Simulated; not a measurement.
# W, r2SCAN: a self-consistent calculation at fixed positions

Program: an electronic-structure code (development build), plane waves with its own PAW datasets. The system is an isolated atom, molecule or cluster in a periodic box.

## Input

Lengths are in Å, energies in eV and positions fractional. Keys for the starting density, mixing and convergence are left out.

```yaml
crystal:
  lattice:
    - [9.346805, 0.0, 0.0]
    - [0.0, 9.397235, 0.0]
    - [0.0, 0.0, 8.988044]
  atoms:
    - { symbol: W, position: [0.5, 0.5, 0.5], spin: 4.0 }
kpoints:
  mp_grid: { grid: [1, 1, 1], shift: [0.0, 0.0, 0.0] }
magnetization:
  spin_polarized: true
scf:
  occupations: { method: fermi_dirac, width: 0.0597 }
hamiltonian:
  pseudopotentials: { kind: paw }
  xc: r2scan
basis:
  ecutwfc: 500
```

## Result

- Free energy: -10389.3381 eV per cell, -10389.3381 eV per atom (its zero depends on the PAW datasets)
- Energy extrapolated to zero smearing: -10389.3381 eV per cell
- Valence electrons: 14
- k-points at the start of the run: 1 (the crystal's symmetry wasn't imposed)
- Spin: collinear
- Total spin moment of the cell: about 6.0 μB

Electrons near each atom are the smooth valence density's integral over a sphere (radii in Å: W 1.40). The spheres may overlap, only waves up to 11 Å⁻¹ are summed, and the values aren't ionic charges. The spin moments are the program's own, from other spheres that don't overlap.

| Atom | Electrons | Spin moment, μB |
|---|---|---|
| W 1 | 12.09 | 5.99 |

Long-wave Fourier components of the smooth valence density, as its integral over the cell times exp(-iG·r), in electrons:

| h k l | d, Å | Re | Im |
|---|---|---|---|
| 0 1 0 | 9.397 | -13.0 | 0.00 |
| 1 0 0 | 9.347 | -13.0 | 0.00 |
| 0 0 1 | 8.988 | -12.9 | 0.00 |
| 1 1 0 | 6.627 | 12.1 | 0.00 |
| 1 -1 0 | 6.627 | 12.1 | 0.00 |
| 0 1 1 | 6.495 | 12.0 | 0.00 |
| 0 1 -1 | 6.495 | 12.0 | 0.00 |
| 1 0 1 | 6.479 | 12.0 | 0.00 |
| 1 0 -1 | 6.479 | 12.0 | 0.00 |
| 1 1 1 | 5.334 | -11.2 | 0.00 |
| 1 1 -1 | 5.334 | -11.2 | 0.00 |
| 1 -1 1 | 5.334 | -11.2 | 0.00 |
| 1 -1 -1 | 5.334 | -11.2 | 0.00 |
| 0 2 0 | 4.699 | 10.5 | 0.00 |

This state isn't known to be the ground state.
